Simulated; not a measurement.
# Na2RuCl6, BLYP +U: a self-consistent calculation at fixed positions

Program: an electronic-structure code (development build), plane waves with its own PAW datasets. The cell is a known structure type with other elements put in, at an estimated volume. It was generated, and needn't be a real material.

## Input

Lengths are in Å, energies in eV and positions fractional. Keys for the starting density, mixing and convergence are left out.

```yaml
crystal:
  lattice:
    - [0.0, 4.625368, 4.625368]
    - [4.625368, 0.0, 4.625368]
    - [4.625368, 4.625368, 0.0]
  atoms:
    - { symbol: Na, position: [0.25, 0.25, 0.25] }
    - { symbol: Na, position: [0.75, 0.75, 0.75] }
    - { symbol: Ru, position: [0.0, 0.0, 0.0] }
    - { symbol: Cl, position: [0.757, 0.243, 0.243] }
    - { symbol: Cl, position: [0.243, 0.757, 0.243] }
    - { symbol: Cl, position: [0.243, 0.757, 0.757] }
    - { symbol: Cl, position: [0.757, 0.243, 0.757] }
    - { symbol: Cl, position: [0.243, 0.243, 0.757] }
    - { symbol: Cl, position: [0.757, 0.757, 0.243] }
kpoints:
  mp_grid: { grid: [4, 4, 4], shift: [0.0, 0.0, 0.0] }
magnetization:
  spin_polarized: true
  magnetic_field: 12.85
scf:
  occupations: { method: fermi_dirac }
hamiltonian:
  pseudopotentials: { kind: paw }
  xc: blyp
  hubbard:
    projectors: all-electron-ortho-atomic
    sites: [{ species: Ru, l: d, u_eff: 2.26 }]
basis:
  ecutwfc: 420
```

## Result

- Free energy: -15385.7178 eV per cell, -1709.5242 eV per atom (its zero depends on the PAW datasets)
- Energy extrapolated to zero smearing: -15385.7063 eV per cell
- Valence electrons: 76
- k-points at the start of the run: 36 (the crystal's symmetry wasn't imposed)
- Spin: collinear
- Total spin moment of the cell: about 2.0 μB

Electrons near each atom are the smooth valence density's integral over a sphere (radii in Å: Na 1.40, Ru 1.40, Cl 1.28). The spheres may overlap, only waves up to 11 Å⁻¹ are summed, and the values aren't ionic charges. The spin moments are the program's own, from other spheres that don't overlap.

| Atom | Electrons | Spin moment, μB |
|---|---|---|
| Na 1 | 8.09 | 0.01 |
| Na 2 | 8.09 | 0.01 |
| Ru 3 | 15.58 | 1.22 |
| Cl 4 | 6.31 | 0.05 |
| Cl 5 | 6.31 | 0.05 |
| Cl 6 | 6.31 | 0.05 |
| Cl 7 | 6.31 | 0.05 |
| Cl 8 | 6.31 | 0.05 |
| Cl 9 | 6.31 | 0.05 |

Eigenvalues of the Hubbard occupation matrices (spin up; spin down):

- Ru 3 4d: 0.54 0.54 0.99 0.99 0.99; 0.34 0.34 0.50 0.50 0.95

Long-wave Fourier components of the smooth valence density, as its integral over the cell times exp(-iG·r), in electrons:

| h k l | d, Å | Re | Im |
|---|---|---|---|
| 0 0 1 | 5.341 | 14.7 | 0.00 |
| 0 1 0 | 5.341 | 14.7 | 0.00 |
| 1 0 0 | 5.341 | 14.7 | 0.00 |
| 1 1 1 | 5.341 | 14.7 | 0.00 |
| 0 1 1 | 4.625 | 7.95 | 0.00 |
| 1 0 1 | 4.625 | 7.95 | 0.00 |
| 1 1 0 | 4.625 | 7.95 | 0.00 |
| 0 1 -1 | 3.271 | 15.9 | 0.00 |
| 1 0 -1 | 3.271 | 16.0 | 0.00 |
| 1 1 2 | 3.271 | 16.0 | 0.00 |
| 1 -1 0 | 3.271 | 15.9 | 0.00 |
| 1 2 1 | 3.271 | 15.9 | 0.00 |
| 2 1 1 | 3.271 | 16.0 | 0.00 |
| 0 1 2 | 2.789 | 8.69 | 0.00 |

This state isn't known to be the ground state.
